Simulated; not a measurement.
# ScH2Rh2Li2Hf4, a composed functional: a self-consistent calculation at fixed positions

Program: an electronic-structure code (development build), plane waves with its own PAW datasets. The cell is a stack of two films. It was generated, and needn't be a real material.

## Input

Lengths are in Å, energies in eV and positions fractional. Keys for the starting density, mixing and convergence are left out.

```yaml
crystal:
  lattice:
    - [3.325725, -0.052159, 0.049973]
    - [-1.708034, 3.033438, -0.009192]
    - [0.212659, 0.07761, 14.902121]
  atoms:
    - { symbol: Sc, position: [0.798193, 0.786265, 0.092662] }
    - { symbol: H, position: [0.230742, 0.494971, 0.137532] }
    - { symbol: H, position: [0.525801, 0.176697, 0.04724] }
    - { symbol: Rh, position: [0.467299, 0.962703, 0.322827] }
    - { symbol: Rh, position: [0.174173, 0.296403, 0.739167] }
    - { symbol: Li, position: [0.840902, 0.697291, 0.548102] }
    - { symbol: Li, position: [0.486259, 0.062285, 0.919911] }
    - { symbol: Hf, position: [0.828459, 0.639694, 0.246187] }
    - { symbol: Hf, position: [0.45223, 0.967733, 0.646342] }
    - { symbol: Hf, position: [0.121822, 0.328067, 0.43512] }
    - { symbol: Hf, position: [0.765096, 0.614708, 0.815315] }
kpoints:
  mp_grid: { grid: [6, 6, 2], shift: [0.5, 0.0, 0.0] }
magnetization:
  spin_polarized: false
scf:
  occupations: { method: fermi_dirac }
  lower_state_search: "off"
hamiltonian:
  pseudopotentials: { kind: paw }
  xc: { exchange: { b88: 0.86, rpw86: 0.14 }, correlation: pbe }
basis:
  ecutwfc: 420
```

## Result

- Free energy: -78470.4266 eV per cell, -7133.6751 eV per atom (its zero depends on the PAW datasets)
- Energy extrapolated to zero smearing: -78470.3126 eV per cell
- Valence electrons: 157
- k-points at the start of the run: 36
- Spin: not polarised

Electrons near each atom are the smooth valence density's integral over a sphere (radii in Å: Sc 1.40, H 0.66, Rh 1.40, Li 1.40, Hf 1.40). The spheres may overlap, only waves up to 11 Å⁻¹ are summed, and the values aren't ionic charges.

| Atom | Electrons |
|---|---|
| Sc 1 | 9.95 |
| H 2 | 0.72 |
| H 3 | 0.69 |
| Rh 4 | 17.46 |
| Rh 5 | 17.95 |
| Li 6 | 3.65 |
| Li 7 | 3.16 |
| Hf 8 | 25.06 |
| Hf 9 | 24.67 |
| Hf 10 | 24.20 |
| Hf 11 | 25.17 |

Long-wave Fourier components of the smooth valence density, as its integral over the cell times exp(-iG·r), in electrons:

| h k l | d, Å | Re | Im |
|---|---|---|---|
| 0 0 1 | 14.897 | -26.3 | 5.09 |
| 0 0 2 | 7.448 | -47.2 | 11.3 |
| 0 0 3 | 4.965 | 4.32 | -14.3 |
| 0 0 4 | 3.724 | 3.30 | -2.87 |
| 0 1 0 | 3.006 | -5.84 | 11.9 |
| 0 0 5 | 2.979 | 7.63 | -39.4 |
| 0 1 1 | 2.953 | -0.08 | 22.2 |
| 1 -1 0 | 2.947 | 6.38 | -10.1 |
| 0 1 -1 | 2.940 | -18.9 | 14.6 |
| 1 -1 1 | 2.903 | 15.1 | -19.6 |
| 1 -1 -1 | 2.880 | 17.8 | -20.9 |
| 1 0 0 | 2.871 | 0.55 | 10.4 |
| 1 0 1 | 2.836 | 10.3 | 13.4 |
| 1 0 -1 | 2.803 | -6.36 | 36.5 |

This state isn't known to be the ground state.
